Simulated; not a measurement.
# Si2Os2Y, r2SCAN: a self-consistent calculation at fixed positions

Program: an electronic-structure code (development build), plane waves with its own PAW datasets. The cell is a known structure type with other elements put in, at an estimated volume. It was generated, and needn't be a real material.

## Input

Lengths are in Å, energies in eV and positions fractional. Keys for the starting density, mixing and convergence are left out.

```yaml
crystal:
  lattice:
    - [0.0, 4.096995, 0.0]
    - [4.096995, 0.0, 0.0]
    - [2.048498, 2.048498, -4.818875]
  atoms:
    - { symbol: Si, position: [0.378, 0.378, 0.244] }
    - { symbol: Si, position: [0.622, 0.622, 0.756] }
    - { symbol: Os, position: [0.75, 0.25, 0.5] }
    - { symbol: Os, position: [0.25, 0.75, 0.5] }
    - { symbol: "Y", position: [0.0, 0.0, 0.0] }
kpoints:
  mp_grid: { grid: [5, 5, 4], shift: [0.5, 0.5, 0.5] }
magnetization:
  spin_polarized: false
scf:
  occupations: { method: fermi_dirac, width: 0.0256 }
  lower_state_search: "off"
hamiltonian:
  pseudopotentials: { kind: paw }
  xc: r2scan
basis:
  ecutwfc: 500
```

## Result

- Free energy: -27936.9750 eV per cell, -5587.3950 eV per atom (its zero depends on the PAW datasets)
- Energy extrapolated to zero smearing: -27936.9719 eV per cell
- Valence electrons: 51
- k-points at the start of the run: 30
- Spin: not polarised

Electrons near each atom are the smooth valence density's integral over a sphere (radii in Å: Si 1.40, Os 1.40, Y 1.40). The spheres may overlap, only waves up to 11 Å⁻¹ are summed, and the values aren't ionic charges.

| Atom | Electrons |
|---|---|
| Si 1 | 4.22 |
| Si 2 | 4.22 |
| Os 3 | 15.23 |
| Os 4 | 15.23 |
| Y 5 | 8.89 |

Long-wave Fourier components of the smooth valence density, as its integral over the cell times exp(-iG·r), in electrons:

| h k l | d, Å | Re | Im |
|---|---|---|---|
| 0 0 1 | 4.819 | -17.5 | 0.00 |
| 0 1 0 | 3.771 | 3.99 | 0.00 |
| 1 0 0 | 3.771 | 3.99 | 0.00 |
| 0 1 1 | 3.771 | 3.99 | 0.00 |
| 1 0 1 | 3.771 | 3.99 | 0.00 |
| 1 -1 0 | 2.897 | -10.6 | 0.00 |
| 1 1 1 | 2.897 | -10.6 | 0.00 |
| 0 1 -1 | 2.528 | 4.98 | 0.00 |
| 1 0 -1 | 2.528 | 4.98 | 0.00 |
| 0 1 2 | 2.528 | 4.97 | 0.00 |
| 1 0 2 | 2.528 | 4.97 | 0.00 |
| 1 1 0 | 2.483 | 18.6 | 0.00 |
| 1 -1 1 | 2.483 | 18.6 | 0.00 |
| 1 -1 -1 | 2.483 | 18.6 | 0.00 |

This state isn't known to be the ground state.
